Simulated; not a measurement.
# Si2Ni4O8, a composed functional: a self-consistent calculation at fixed positions

Program: an electronic-structure code (development build), plane waves with its own PAW datasets. The cell is a known structure type with other elements put in, at an estimated volume. It was generated, and needn't be a real material.

## Input

Lengths are in Å, energies in eV and positions fractional. Keys for the starting density, mixing and convergence are left out.

```yaml
crystal:
  lattice:
    - [0.0, 5.4467683, 0.0]
    - [4.73406326, -2.72338415, 0.0]
    - [0.0, 0.0, -4.26679295]
  atoms:
    - { symbol: Si, position: [0.3309, 0.6618, 0.1462] }
    - { symbol: Si, position: [0.6691, 0.3382, 0.8538] }
    - { symbol: Ni, position: [0.0, 0.0, 0.5] }
    - { symbol: Ni, position: [0.5, 0.0, 0.5] }
    - { symbol: Ni, position: [0.5, 0.5, 0.5] }
    - { symbol: Ni, position: [0.0, 0.5, 0.5] }
    - { symbol: O, position: [0.8292, 0.6584, 0.7781] }
    - { symbol: O, position: [0.1708, 0.3416, 0.2219] }
    - { symbol: O, position: [0.3337, 0.6674, 0.7837] }
    - { symbol: O, position: [0.6663, 0.3326, 0.2163] }
    - { symbol: O, position: [0.347, 0.1728, 0.7804] }
    - { symbol: O, position: [0.1742, 0.8272, 0.2196] }
    - { symbol: O, position: [0.653, 0.8272, 0.2196] }
    - { symbol: O, position: [0.8258, 0.1728, 0.7804] }
kpoints:
  mp_grid: { grid: [4, 4, 4], shift: [0.0, 0.5, 0.5] }
magnetization:
  spin_polarized: false
scf:
  occupations: { method: gaussian, width: 0.0179 }
  lower_state_search: "off"
hamiltonian:
  pseudopotentials: { kind: paw }
  xc: { exchange: { slater: 0.81, b88: 0.19 }, correlation: pbe }
basis:
  ecutwfc: 420
```

## Result

- Free energy: -28660.8385 eV per cell, -2047.2028 eV per atom (its zero depends on the PAW datasets)
- Energy extrapolated to zero smearing: -28660.8366 eV per cell
- Valence electrons: 128
- k-points at the start of the run: 20
- Spin: not polarised

Electrons near each atom are the smooth valence density's integral over a sphere (radii in Å: Si 1.40, Ni 1.38, O 0.95). The spheres may overlap, only waves up to 11 Å⁻¹ are summed, and the values aren't ionic charges.

| Atom | Electrons |
|---|---|
| Si 1 | 9.55 |
| Si 2 | 9.55 |
| Ni 3 | 18.09 |
| Ni 4 | 19.02 |
| Ni 5 | 19.03 |
| Ni 6 | 19.03 |
| O 7 | 5.86 |
| O 8 | 5.86 |
| O 9 | 5.90 |
| O 10 | 5.90 |
| O 11 | 5.86 |
| O 12 | 5.86 |
| O 13 | 5.86 |
| O 14 | 5.86 |

Long-wave Fourier components of the smooth valence density, as its integral over the cell times exp(-iG·r), in electrons:

| h k l | d, Å | Re | Im |
|---|---|---|---|
| 0 1 0 | 4.734 | -3.54 | 0.00 |
| 1 0 0 | 4.721 | -3.68 | 0.00 |
| 1 -1 0 | 4.721 | -3.68 | 0.00 |
| 0 0 1 | 4.267 | -51.1 | 0.00 |
| 0 1 1 | 3.169 | 1.32 | 0.00 |
| 0 1 -1 | 3.169 | -3.05 | 0.00 |
| 1 0 1 | 3.166 | -3.46 | 0.00 |
| 1 0 -1 | 3.166 | 1.42 | 0.00 |
| 1 -1 1 | 3.166 | 1.42 | 0.00 |
| 1 -1 -1 | 3.166 | -3.46 | 0.00 |
| 1 1 0 | 2.731 | 1.74 | 0.00 |
| 1 -2 0 | 2.731 | 1.74 | 0.00 |
| 2 -1 0 | 2.723 | 1.78 | 0.00 |
| 0 2 0 | 2.367 | 32.1 | 0.00 |

This state isn't known to be the ground state.
